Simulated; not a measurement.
# ZrCs2Cl6Br, BLYP: a self-consistent calculation at fixed positions

Program: an electronic-structure code (development build), plane waves with its own PAW datasets. The cell is a crystal's, with a point defect. It was generated, and needn't be a real material.

## Input

Lengths are in Å, energies in eV and positions fractional. Keys for the starting density, mixing and convergence are left out.

```yaml
crystal:
  lattice:
    - [-0.017214, 5.401531, 5.423273]
    - [5.351234, 0.051498, 5.354561]
    - [5.353501, 5.335086, 0.049231]
  atoms:
    - { symbol: Zr, position: [0.005704, 0.963871, 0.02599] }
    - { symbol: Cs, position: [0.222337, 0.267408, 0.259787] }
    - { symbol: Cs, position: [0.761034, 0.719223, 0.746401] }
    - { symbol: Cl, position: [0.771336, 0.265602, 0.209772] }
    - { symbol: Cl, position: [0.220803, 0.800184, 0.224486] }
    - { symbol: Cl, position: [0.228425, 0.772509, 0.796386] }
    - { symbol: Cl, position: [0.780129, 0.244635, 0.766931] }
    - { symbol: Cl, position: [0.25501, 0.23528, 0.762244] }
    - { symbol: Cl, position: [0.756811, 0.785399, 0.226026] }
    - { symbol: Br, position: [0.349741, 0.516444, 0.639761] }
kpoints:
  mp_grid: { grid: [3, 3, 3], shift: [0.5, 0.5, 0.5] }
magnetization:
  spin_polarized: false
scf:
  occupations: { method: fermi_dirac, width: 0.0193 }
  lower_state_search: "off"
hamiltonian:
  pseudopotentials: { kind: paw }
  xc: blyp
total_charge: -2
basis:
  ecutwfc: 420
```

## Result

- Free energy: -24876.4801 eV per cell, -2487.6480 eV per atom (its zero depends on the PAW datasets)
- Energy extrapolated to zero smearing: -24876.4723 eV per cell
- Valence electrons: 81
- k-points at the start of the run: 14
- Spin: not polarised

Electrons near each atom are the smooth valence density's integral over a sphere (radii in Å: Zr 1.40, Cs 1.40, Cl 1.28, Br 1.40). The spheres may overlap, only waves up to 11 Å⁻¹ are summed, and the values aren't ionic charges.

| Atom | Electrons |
|---|---|
| Zr 1 | 10.59 |
| Cs 2 | 6.71 |
| Cs 3 | 6.71 |
| Cl 4 | 6.28 |
| Cl 5 | 6.42 |
| Cl 6 | 6.53 |
| Cl 7 | 6.30 |
| Cl 8 | 6.46 |
| Cl 9 | 6.37 |
| Br 10 | 6.54 |

Long-wave Fourier components of the smooth valence density, as its integral over the cell times exp(-iG·r), in electrons:

| h k l | d, Å | Re | Im |
|---|---|---|---|
| 1 0 0 | 6.243 | 11.9 | -5.00 |
| 1 1 1 | 6.216 | 9.21 | 0.00 |
| 0 0 1 | 6.141 | 11.6 | 2.99 |
| 0 1 0 | 6.137 | 6.00 | 2.14 |
| 1 1 0 | 5.363 | 12.3 | 2.68 |
| 0 1 1 | 5.361 | 12.6 | -4.25 |
| 1 0 1 | 5.342 | 14.5 | -2.34 |
| 2 1 1 | 3.827 | 10.1 | 4.95 |
| 1 0 -1 | 3.798 | 6.61 | 5.72 |
| 1 -1 0 | 3.789 | 9.10 | -0.43 |
| 1 2 1 | 3.785 | 10.9 | 3.39 |
| 1 1 2 | 3.779 | 10.7 | -1.85 |
| 0 1 -1 | 3.744 | 9.69 | 7.54 |
| 2 1 0 | 3.257 | 8.61 | -2.58 |

This state isn't known to be the ground state.
